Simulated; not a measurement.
# Si4Ce2, PBE: a self-consistent calculation at fixed positions

Program: an electronic-structure code (development build), plane waves with its own PAW datasets. The cell matches entry 1534309 of the Crystallography Open Database, at 1.015 times its volume per atom.

## Input

Lengths are in Å, energies in eV and positions fractional. Keys for the starting density, mixing and convergence are left out.

```yaml
crystal:
  lattice:
    - [0.0, 4.176077, 0.0]
    - [4.176077, 0.0, 0.0]
    - [2.088038, 2.088038, -6.953429]
  atoms:
    - { symbol: Si, position: [0.4167, 0.4167, 0.1666] }
    - { symbol: Si, position: [0.1667, 0.6667, 0.6666] }
    - { symbol: Si, position: [0.3333, 0.8333, 0.3334] }
    - { symbol: Si, position: [0.5833, 0.5833, 0.8334] }
    - { symbol: Ce, position: [0.0, 0.0, 0.0] }
    - { symbol: Ce, position: [0.75, 0.25, 0.5] }
kpoints:
  mp_grid: { grid: [5, 5, 3], shift: [0.5, 0.5, 0.0] }
magnetization:
  spin_polarized: false
scf:
  occupations: { method: fermi_dirac }
  lower_state_search: "off"
hamiltonian:
  pseudopotentials: { kind: paw }
  xc: pbe
basis:
  ecutwfc: 420
```

## Result

- Free energy: -15698.4956 eV per cell, -2616.4159 eV per atom (its zero depends on the PAW datasets)
- Energy extrapolated to zero smearing: -15698.3294 eV per cell
- Valence electrons: 40
- k-points at the start of the run: 24
- Spin: not polarised

Electrons near each atom are the smooth valence density's integral over a sphere (radii in Å: Si 1.40, Ce 1.40). The spheres may overlap, only waves up to 11 Å⁻¹ are summed, and the values aren't ionic charges.

| Atom | Electrons |
|---|---|
| Si 1 | 3.60 |
| Si 2 | 3.60 |
| Si 3 | 3.60 |
| Si 4 | 3.60 |
| Ce 5 | 9.37 |
| Ce 6 | 9.37 |

Long-wave Fourier components of the smooth valence density, as its integral over the cell times exp(-iG·r), in electrons:

| h k l | d, Å | Re | Im |
|---|---|---|---|
| 0 1 0 | 4.000 | 3.34 | -3.34 |
| 1 0 0 | 4.000 | 3.34 | 3.34 |
| 0 1 1 | 4.000 | 3.34 | 3.34 |
| 1 0 1 | 4.000 | 3.34 | -3.34 |
| 0 0 2 | 3.477 | 8.29 | 0.00 |
| 0 1 2 | 3.103 | 4.77 | -4.77 |
| 0 1 -1 | 3.103 | 4.77 | 4.77 |
| 1 0 2 | 3.103 | 4.77 | 4.77 |
| 1 0 -1 | 3.103 | 4.77 | -4.77 |
| 1 1 0 | 2.718 | 9.01 | 0.00 |
| 1 1 2 | 2.718 | 9.01 | 0.00 |
| 1 -1 1 | 2.718 | 9.01 | 0.00 |
| 1 -1 -1 | 2.718 | 9.01 | 0.00 |
| 0 1 -2 | 2.315 | 3.11 | -3.11 |

This state isn't known to be the ground state.
